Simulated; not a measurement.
# Al2Th, r2SCAN with spin-orbit coupling: a self-consistent calculation at fixed positions

Program: an electronic-structure code (development build), plane waves with its own PAW datasets. The cell matches entry 2310353 of the Crystallography Open Database, at 0.992 times its volume per atom.

## Input

Lengths are in Å, energies in eV and positions fractional. Keys for the starting density, mixing and convergence are left out.

```yaml
crystal:
  lattice:
    - [4.375882, 0.0, 0.0]
    - [-2.187941, 3.789626, 0.0]
    - [0.0, 0.0, 4.150507]
  atoms:
    - { symbol: Al, position: [0.3333, 0.6667, 0.5] }
    - { symbol: Al, position: [0.6666, 0.3333, 0.5] }
    - { symbol: Th, position: [0.0, 0.0, 0.0] }
kpoints:
  mp_grid: { grid: [5, 5, 4], shift: [0.0, 0.0, 0.5] }
magnetization:
  noncollinear: true
  spin_orbit: true
scf:
  occupations: { method: fermi_dirac }
hamiltonian:
  pseudopotentials: { kind: paw_fr }
  xc: r2scan
basis:
  ecutwfc: 500
```

## Result

- Free energy: -14295.4577 eV per cell, -4765.1526 eV per atom (its zero depends on the PAW datasets)
- Energy extrapolated to zero smearing: -14295.4418 eV per cell
- Valence electrons: 18
- k-points at the start of the run: 18
- Spin: spinor wavefunctions, with every site's spin moment under 0.01 μB

Electrons near each atom are the smooth valence density's integral over a sphere (radii in Å: Al 1.40, Th 1.40). The spheres may overlap, only waves up to 11 Å⁻¹ are summed, and the values aren't ionic charges.

| Atom | Electrons |
|---|---|
| Al 1 | 2.29 |
| Al 2 | 2.29 |
| Th 3 | 8.45 |

Long-wave Fourier components of the smooth valence density, as its integral over the cell times exp(-iG·r), in electrons:

| h k l | d, Å | Re | Im |
|---|---|---|---|
| 0 0 1 | 4.151 | 3.72 | 0.00 |
| 0 1 0 | 3.790 | 4.47 | 0.00 |
| 1 0 0 | 3.790 | 4.47 | 0.00 |
| 1 -1 0 | 3.790 | 4.47 | 0.00 |
| 0 1 1 | 2.799 | 3.50 | 0.00 |
| 0 1 -1 | 2.799 | 3.50 | 0.00 |
| 1 0 1 | 2.799 | 3.50 | 0.00 |
| 1 0 -1 | 2.799 | 3.50 | 0.00 |
| 1 -1 1 | 2.799 | 3.50 | 0.00 |
| 1 -1 -1 | 2.799 | 3.50 | 0.00 |
| 1 1 0 | 2.188 | 1.39 | 0.00 |
| 1 -2 0 | 2.188 | 1.39 | 0.00 |
| 2 -1 0 | 2.188 | 1.39 | 0.00 |
| 0 0 2 | 2.075 | 1.05 | 0.00 |

This state isn't known to be the ground state.
